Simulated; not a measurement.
# Be10Au2, PBE: a self-consistent calculation at fixed positions

Program: an electronic-structure code (development build), plane waves with its own PAW datasets. The cell is strained, with displaced atoms. It was generated, and needn't be a real material.

## Input

Lengths are in Å, energies in eV and positions fractional. Keys for the starting density, mixing and convergence are left out.

```yaml
crystal:
  lattice:
    - [-3.048214, 5.800654, 3.05359]
    - [2.988273, 0.008308, 2.977033]
    - [3.058071, 2.936001, -0.061491]
  atoms:
    - { symbol: Be, position: [0.336998, 0.90412, 0.660602] }
    - { symbol: Be, position: [0.804165, 0.387146, 0.670854] }
    - { symbol: Be, position: [0.063707, 0.747536, 0.605946] }
    - { symbol: Be, position: [0.581592, 0.152913, 0.649406] }
    - { symbol: Be, position: [0.311539, 0.981973, 0.122875] }
    - { symbol: Be, position: [0.824431, 0.456608, 0.103263] }
    - { symbol: Be, position: [0.304012, 0.434317, 0.644201] }
    - { symbol: Be, position: [0.813965, 0.966278, 0.604644] }
    - { symbol: Au, position: [0.980689, 0.954035, 0.033176] }
    - { symbol: Au, position: [0.510976, 0.430396, 0.003347] }
    - { symbol: Be, position: [0.156342, 0.327572, 0.256565] }
    - { symbol: Be, position: [0.663845, 0.852971, 0.25765] }
kpoints:
  mp_grid: { grid: [3, 5, 5], shift: [0.5, 0.5, 0.5] }
magnetization:
  spin_polarized: false
scf:
  occupations: { method: fermi_dirac }
  lower_state_search: "off"
hamiltonian:
  pseudopotentials: { kind: paw }
  xc: pbe
basis:
  ecutwfc: 420
```

## Result

- Free energy: -27224.8599 eV per cell, -2268.7383 eV per atom (its zero depends on the PAW datasets)
- Energy extrapolated to zero smearing: -27224.8266 eV per cell
- Valence electrons: 58
- k-points at the start of the run: 38
- Spin: not polarised

Electrons near each atom are the smooth valence density's integral over a sphere (radii in Å: Be 1.31, Au 1.40). The spheres may overlap, only waves up to 11 Å⁻¹ are summed, and the values aren't ionic charges.

| Atom | Electrons |
|---|---|
| Be 1 | 2.52 |
| Be 2 | 2.81 |
| Be 3 | 2.60 |
| Be 4 | 2.70 |
| Be 5 | 2.77 |
| Be 6 | 2.72 |
| Be 7 | 2.44 |
| Be 8 | 2.81 |
| Au 9 | 18.34 |
| Au 10 | 18.34 |
| Be 11 | 2.08 |
| Be 12 | 2.27 |

Long-wave Fourier components of the smooth valence density, as its integral over the cell times exp(-iG·r), in electrons:

| h k l | d, Å | Re | Im |
|---|---|---|---|
| 1 0 0 | 6.933 | -0.03 | 3.54 |
| 0 1 1 | 3.626 | 0.60 | -4.59 |
| 0 1 0 | 3.609 | 1.59 | -2.22 |
| 1 0 1 | 3.571 | -0.31 | -0.40 |
| 0 0 1 | 3.517 | 23.9 | -1.68 |
| 2 0 0 | 3.467 | 22.3 | 2.39 |
| 1 1 1 | 3.424 | 22.0 | 6.60 |
| 1 -1 0 | 3.411 | 22.1 | -9.06 |
| 1 -1 -1 | 3.037 | 21.4 | -4.51 |
| 1 1 0 | 3.026 | 20.8 | 8.98 |
| 2 0 1 | 2.916 | 21.4 | -0.81 |
| 1 0 -1 | 2.830 | -0.52 | 4.25 |
| 2 1 1 | 2.710 | -0.41 | 0.56 |
| 2 -1 0 | 2.705 | 1.77 | 4.71 |

This state isn't known to be the ground state.
